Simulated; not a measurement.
# Bi2Rh2, PBE: a self-consistent calculation at fixed positions

Program: an electronic-structure code (development build), plane waves with its own PAW datasets. The cell is a known structure type with other elements put in, at an estimated volume. It was generated, and needn't be a real material.

## Input

Lengths are in Å, energies in eV and positions fractional. Keys for the starting density, mixing and convergence are left out.

```yaml
crystal:
  lattice:
    - [4.228205, 0.0, 0.0]
    - [-2.114103, 3.661736, 0.0]
    - [0.0, 0.0, 5.687586]
  atoms:
    - { symbol: Bi, position: [0.33333, 0.66667, 0.25] }
    - { symbol: Bi, position: [0.66666, 0.33333, 0.75] }
    - { symbol: Rh, position: [0.0, 0.0, 0.0] }
    - { symbol: Rh, position: [0.0, 0.0, 0.5] }
kpoints:
  mp_grid: { grid: [5, 5, 3], shift: [0.0, 0.0, 0.5] }
magnetization:
  spin_polarized: false
scf:
  occupations: { method: gaussian, width: 0.0664 }
  lower_state_search: "off"
hamiltonian:
  pseudopotentials: { kind: paw }
  xc: pbe
basis:
  ecutwfc: 420
```

## Result

- Free energy: -37599.4837 eV per cell, -9399.8709 eV per atom (its zero depends on the PAW datasets)
- Energy extrapolated to zero smearing: -37599.4808 eV per cell
- Valence electrons: 64
- k-points at the start of the run: 10
- Spin: not polarised

Electrons near each atom are the smooth valence density's integral over a sphere (radii in Å: Bi 1.40, Rh 1.40). The spheres may overlap, only waves up to 11 Å⁻¹ are summed, and the values aren't ionic charges.

| Atom | Electrons |
|---|---|
| Bi 1 | 12.88 |
| Bi 2 | 12.88 |
| Rh 3 | 16.27 |
| Rh 4 | 16.27 |

Long-wave Fourier components of the smooth valence density, as its integral over the cell times exp(-iG·r), in electrons:

| h k l | d, Å | Re | Im |
|---|---|---|---|
| 0 1 0 | 3.662 | 15.3 | 0.00 |
| 1 0 0 | 3.662 | 15.3 | 0.00 |
| 1 -1 0 | 3.662 | 15.3 | 0.00 |
| 0 1 1 | 3.079 | 14.0 | 0.00 |
| 0 1 -1 | 3.079 | -14.0 | 0.00 |
| 1 0 1 | 3.079 | -14.0 | 0.00 |
| 1 0 -1 | 3.079 | 14.0 | 0.00 |
| 1 -1 1 | 3.079 | 14.0 | 0.00 |
| 1 -1 -1 | 3.079 | -14.0 | 0.00 |
| 0 0 2 | 2.844 | 5.64 | 0.00 |
| 0 1 2 | 2.246 | 21.1 | 0.00 |
| 0 1 -2 | 2.246 | 21.1 | 0.00 |
| 1 0 2 | 2.246 | 21.1 | 0.00 |
| 1 0 -2 | 2.246 | 21.1 | 0.00 |

This state isn't known to be the ground state.
